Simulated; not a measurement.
# Ba3Bi3Na3, r2SCANh: a self-consistent calculation at fixed positions

Program: an electronic-structure code (development build), plane waves with its own PAW datasets. The cell matches entry 1535327 of the Crystallography Open Database, at 0.997 times its volume per atom.

## Input

Lengths are in Å, energies in eV and positions fractional. Keys for the starting density, mixing and convergence are left out.

```yaml
crystal:
  lattice:
    - [4.290923, 7.432093, 0.0]
    - [-4.290923, 7.432093, 0.0]
    - [0.0, 0.0, 5.085576]
  atoms:
    - { symbol: Ba, position: [0.4195, 0.5805, 0.0] }
    - { symbol: Ba, position: [0.5805, 0.0, 0.0] }
    - { symbol: Ba, position: [0.0, 0.4195, 0.0] }
    - { symbol: Bi, position: [0.0, 0.0, 0.0] }
    - { symbol: Na, position: [0.241, 0.0, 0.5] }
    - { symbol: Na, position: [0.0, 0.759, 0.5] }
    - { symbol: Na, position: [0.759, 0.241, 0.5] }
    - { symbol: Bi, position: [0.6667, 0.6666, 0.5] }
    - { symbol: Bi, position: [0.3333, 0.3334, 0.5] }
kpoints:
  mp_grid: { grid: [1, 1, 2], shift: [0, 0, 0] }
magnetization:
  spin_polarized: false
scf:
  occupations: { method: fermi_dirac }
hamiltonian:
  pseudopotentials: { kind: paw }
  xc: r2scanh
basis:
  ecutwfc: 500
```

## Result

The hybrid ran on the mesh above. Its free energy and density were then corrected to a 3×3×4 mesh, by adding the change that an r2SCAN run showed between the two meshes.

- Free energy: -59598.3667 eV per cell, -6622.0407 eV per atom (its zero depends on the PAW datasets)
- Valence electrons: 102
- k-points at the start of the run: 2
- Spin: not polarised

Electrons near each atom are the smooth valence density's integral over a sphere (radii in Å: Ba 1.40, Bi 1.40, Na 1.40). The spheres may overlap, only waves up to 11 Å⁻¹ are summed, and the values aren't ionic charges.

| Atom | Electrons |
|---|---|
| Ba 1 | 7.34 |
| Ba 2 | 7.34 |
| Ba 3 | 7.34 |
| Bi 4 | 12.98 |
| Na 5 | 8.26 |
| Na 6 | 8.26 |
| Na 7 | 8.26 |
| Bi 8 | 13.01 |
| Bi 9 | 13.01 |

Long-wave Fourier components of the smooth valence density, as its integral over the cell times exp(-iG·r), in electrons:

| h k l | d, Å | Re | Im |
|---|---|---|---|
| 0 1 0 | 7.432 | 3.24 | 0.00 |
| 1 0 0 | 7.432 | 3.26 | 0.00 |
| 1 1 0 | 7.432 | 3.26 | 0.00 |
| 0 0 1 | 5.086 | -16.2 | 0.00 |
| 1 2 0 | 4.291 | 19.4 | -4.02 |
| 1 -1 0 | 4.291 | 19.4 | -4.02 |
| 2 1 0 | 4.291 | 19.4 | 4.02 |
| 0 1 1 | 4.197 | 9.11 | 0.00 |
| 0 1 -1 | 4.197 | 9.11 | 0.00 |
| 1 0 1 | 4.197 | 9.10 | 0.00 |
| 1 0 -1 | 4.197 | 9.10 | 0.00 |
| 1 1 1 | 4.197 | 9.10 | 0.00 |
| 1 1 -1 | 4.197 | 9.10 | 0.00 |
| 0 2 0 | 3.716 | 2.64 | 0.00 |

This state isn't known to be the ground state.
